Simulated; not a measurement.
# VF3K, HSE06: a self-consistent calculation at fixed positions

Program: an electronic-structure code (development build), plane waves with its own PAW datasets. The cell is strained, with displaced atoms. It was generated, and needn't be a real material.

## Input

Lengths are in Å, energies in eV and positions fractional. Keys for the starting density, mixing and convergence are left out.

```yaml
crystal:
  lattice:
    - [4.02854, 0.019076, 0.080262]
    - [0.019076, 4.097306, 0.017444]
    - [0.080262, 0.017444, 3.958103]
  atoms:
    - { symbol: V, position: [0.521119, 0.500052, 0.493294], spin: 2.0 }
    - { symbol: F, position: [0.506684, 0.473791, 0.048014] }
    - { symbol: F, position: [4.8e-05, 0.505995, 0.515912] }
    - { symbol: F, position: [0.520133, 0.035015, 0.525029] }
    - { symbol: K, position: [0.986683, 0.011818, 0.989401] }
kpoints:
  mp_grid: { grid: [3, 3, 3], shift: [0, 0, 0] }
magnetization:
  spin_polarized: true
scf:
  occupations: { method: gaussian, width: 0.2318 }
hamiltonian:
  pseudopotentials: { kind: paw }
  xc: hse06
basis:
  ecutwfc: 420
```

## Result

The hybrid ran on the mesh above. Its free energy and density were then corrected to a 5×5×5 mesh, by adding the change that a PBE run showed between the two meshes.

- Free energy: -6880.0920 eV per cell, -1376.0184 eV per atom (its zero depends on the PAW datasets)
- Valence electrons: 43
- k-points at the start of the run: 14
- Spin: collinear
- Total spin moment of the cell: about 3.0 μB

Electrons near each atom are the smooth valence density's integral over a sphere (radii in Å: V 1.40, F 0.96, K 1.40). The spheres may overlap, only waves up to 11 Å⁻¹ are summed, and the values aren't ionic charges. The spin moments are the program's own, from other spheres that don't overlap.

| Atom | Electrons | Spin moment, μB |
|---|---|---|
| V 1 | 13.08 | 1.95 |
| F 2 | 6.86 | 0.04 |
| F 3 | 6.81 | 0.03 |
| F 4 | 6.81 | 0.03 |
| K 5 | 7.85 | 0.00 |

Long-wave Fourier components of the smooth valence density, as its integral over the cell times exp(-iG·r), in electrons:

| h k l | d, Å | Re | Im |
|---|---|---|---|
| 0 1 0 | 4.097 | -9.96 | -2.63 |
| 1 0 0 | 4.026 | -9.71 | 2.88 |
| 0 0 1 | 3.956 | -9.97 | -0.24 |
| 1 1 0 | 2.885 | 7.87 | 1.68 |
| 1 0 1 | 2.880 | 7.69 | 0.84 |
| 1 -1 0 | 2.859 | 7.36 | -2.14 |
| 0 1 1 | 2.858 | 7.95 | 2.30 |
| 0 1 -1 | 2.834 | 8.04 | -2.78 |
| 1 0 -1 | 2.767 | 7.40 | -3.04 |
| 1 1 1 | 2.370 | 10.4 | -2.86 |
| 1 -1 1 | 2.342 | 10.3 | -1.41 |
| 1 1 -1 | 2.293 | 10.3 | 2.31 |
| 1 -1 -1 | 2.292 | 10.6 | 3.76 |
| 0 2 0 | 2.049 | 20.8 | -1.22 |

This state isn't known to be the ground state. A hybrid can settle in a wrong state on a partly filled d or f shell, so these values are doubtful.
